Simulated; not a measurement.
# BiCrF6, r2SCAN +U: a self-consistent calculation at fixed positions

Program: an electronic-structure code (development build), plane waves with its own PAW datasets. The cell is a known structure type with other elements put in, at an estimated volume. It was generated, and needn't be a real material.

## Input

Lengths are in Å, energies in eV and positions fractional. Keys for the starting density, mixing and convergence are left out.

```yaml
crystal:
  lattice:
    - [2.65782534, 4.60348852, 0.0]
    - [-2.65782534, 4.60348852, 0.0]
    - [0.0, -3.06899268, 4.85200026]
  atoms:
    - { symbol: Bi, position: [0.5, 0.5, 0.5] }
    - { symbol: Cr, position: [0.0, 0.0, 0.0] }
    - { symbol: F, position: [0.22, 0.63, 0.775] }
    - { symbol: F, position: [0.925, 0.22, 0.775] }
    - { symbol: F, position: [0.63, 0.925, 0.775] }
    - { symbol: F, position: [0.78, 0.37, 0.225] }
    - { symbol: F, position: [0.075, 0.78, 0.225] }
    - { symbol: F, position: [0.37, 0.075, 0.225] }
kpoints:
  mp_grid: { grid: [4, 4, 4], shift: [0.0, 0.0, 0.0] }
magnetization:
  spin_polarized: true
scf:
  occupations: { method: fermi_dirac }
hamiltonian:
  pseudopotentials: { kind: paw }
  xc: r2scan
  hubbard:
    projectors: all-electron-ortho-atomic
    sites: [{ species: Cr, l: d, u_eff: 5.5 }]
basis:
  ecutwfc: 500
```

## Result

- Free energy: -20654.7598 eV per cell, -2581.8450 eV per atom (its zero depends on the PAW datasets)
- Energy extrapolated to zero smearing: -20654.7598 eV per cell
- Valence electrons: 71
- k-points at the start of the run: 36 (the crystal's symmetry wasn't imposed)
- Spin: collinear
- Total spin moment of the cell: about 3.0 μB

Electrons near each atom are the smooth valence density's integral over a sphere (radii in Å: Bi 1.40, Cr 1.40, F 0.96). The spheres may overlap, only waves up to 11 Å⁻¹ are summed, and the values aren't ionic charges. The spin moments are the program's own, from other spheres that don't overlap.

| Atom | Electrons | Spin moment, μB |
|---|---|---|
| Bi 1 | 12.41 | 0.00 |
| Cr 2 | 14.13 | 2.44 |
| F 3 | 6.76 | 0.00 |
| F 4 | 6.76 | 0.00 |
| F 5 | 6.76 | 0.00 |
| F 6 | 6.76 | 0.00 |
| F 7 | 6.76 | 0.00 |
| F 8 | 6.76 | 0.00 |

Eigenvalues of the Hubbard occupation matrices (spin up; spin down):

- Cr 2 3d: 0.23 0.23 0.97 0.97 0.97; 0.06 0.06 0.06 0.18 0.18

Long-wave Fourier components of the smooth valence density, as its integral over the cell times exp(-iG·r), in electrons:

| h k l | d, Å | Re | Im |
|---|---|---|---|
| 0 0 1 | 4.852 | 6.48 | 0.00 |
| 1 1 -1 | 4.389 | 5.56 | 0.00 |
| 0 1 0 | 4.389 | 5.56 | 0.00 |
| 1 0 0 | 4.389 | 5.56 | 0.00 |
| 0 1 -1 | 3.890 | 23.2 | 0.00 |
| 1 0 -1 | 3.890 | 23.2 | 0.00 |
| 1 1 0 | 3.890 | 23.2 | 0.00 |
| 1 1 -2 | 2.855 | 14.8 | 0.00 |
| 0 1 1 | 2.855 | 14.8 | 0.00 |
| 1 0 1 | 2.855 | 14.8 | 0.00 |
| 1 -1 0 | 2.658 | 0.96 | 0.00 |
| 1 2 -1 | 2.658 | 0.96 | 0.00 |
| 2 1 -1 | 2.658 | 0.96 | 0.00 |
| 0 1 -2 | 2.461 | -1.37 | 0.00 |

This state isn't known to be the ground state.
